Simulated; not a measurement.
# C8Zr4Mo4, r2SCAN: a self-consistent calculation at fixed positions

Program: an electronic-structure code (development build), plane waves with its own PAW datasets. The cell is a known structure type with other elements put in, then strained and with its atoms displaced. It was generated, and needn't be a real material.

## Input

Lengths are in Å, energies in eV and positions fractional. Keys for the starting density, mixing and convergence are left out.

```yaml
crystal:
  lattice:
    - [5.265593, -0.021493, 0.009977]
    - [-0.012414, 3.064331, 0.000849]
    - [0.019476, 0.002868, 10.306902]
  atoms:
    - { symbol: C, position: [0.150035, 0.25768, 0.752193] }
    - { symbol: C, position: [0.352084, 0.747474, 0.249556] }
    - { symbol: C, position: [0.645313, 0.254911, 0.747678] }
    - { symbol: C, position: [0.843384, 0.747867, 0.245999] }
    - { symbol: C, position: [0.750077, 0.267099, 0.008252] }
    - { symbol: C, position: [0.741311, 0.755833, 0.50758] }
    - { symbol: C, position: [0.250355, 0.252817, 0.49472] }
    - { symbol: C, position: [0.259027, 0.767884, 0.993251] }
    - { symbol: Zr, position: [0.080316, 0.258705, 0.152204] }
    - { symbol: Zr, position: [0.420856, 0.740121, 0.654564] }
    - { symbol: Zr, position: [0.591894, 0.25467, 0.34532] }
    - { symbol: Zr, position: [0.920744, 0.737657, 0.847606] }
    - { symbol: Mo, position: [0.419706, 0.2491, 0.897711] }
    - { symbol: Mo, position: [0.090561, 0.741473, 0.399453] }
    - { symbol: Mo, position: [0.907749, 0.282658, 0.602822] }
    - { symbol: Mo, position: [0.571518, 0.763036, 0.104223] }
kpoints:
  mp_grid: { grid: [4, 6, 2], shift: [0.5, 0.0, 0.5] }
magnetization:
  spin_polarized: false
scf:
  occupations: { method: cold, width: 0.0207 }
  lower_state_search: "off"
hamiltonian:
  pseudopotentials: { kind: paw }
  xc: r2scan
basis:
  ecutwfc: 500
```

## Result

- Free energy: -38667.4876 eV per cell, -2416.7180 eV per atom (its zero depends on the PAW datasets)
- Energy extrapolated to zero smearing: -38667.4877 eV per cell
- Valence electrons: 136
- k-points at the start of the run: 24
- Spin: not polarised

Electrons near each atom are the smooth valence density's integral over a sphere (radii in Å: C 1.06, Zr 1.40, Mo 1.40). The spheres may overlap, only waves up to 11 Å⁻¹ are summed, and the values aren't ionic charges.

| Atom | Electrons |
|---|---|
| C 1 | 4.26 |
| C 2 | 4.33 |
| C 3 | 4.33 |
| C 4 | 4.26 |
| C 5 | 4.15 |
| C 6 | 4.18 |
| C 7 | 4.16 |
| C 8 | 4.25 |
| Zr 9 | 10.57 |
| Zr 10 | 10.65 |
| Zr 11 | 10.60 |
| Zr 12 | 10.57 |
| Mo 13 | 13.78 |
| Mo 14 | 13.60 |
| Mo 15 | 13.69 |
| Mo 16 | 13.86 |

Long-wave Fourier components of the smooth valence density, as its integral over the cell times exp(-iG·r), in electrons:

| h k l | d, Å | Re | Im |
|---|---|---|---|
| 0 0 1 | 10.307 | 0.21 | 0.04 |
| 1 0 0 | 5.265 | -1.39 | 0.19 |
| 0 0 2 | 5.153 | -0.49 | -0.54 |
| 1 0 1 | 4.696 | -12.5 | -0.75 |
| 1 0 -1 | 4.682 | -12.0 | -0.97 |
| 1 0 2 | 3.690 | 5.66 | 0.04 |
| 1 0 -2 | 3.676 | -5.31 | -1.17 |
| 0 0 3 | 3.436 | -0.57 | 0.02 |
| 0 1 0 | 3.064 | -2.96 | 0.12 |
| 0 1 1 | 2.938 | 10.1 | -1.61 |
| 0 1 -1 | 2.937 | -6.24 | 1.21 |
| 1 0 3 | 2.882 | -11.7 | 0.46 |
| 1 0 -3 | 2.872 | -8.82 | 0.87 |
| 1 -1 0 | 2.658 | -3.49 | -0.16 |

This state isn't known to be the ground state.
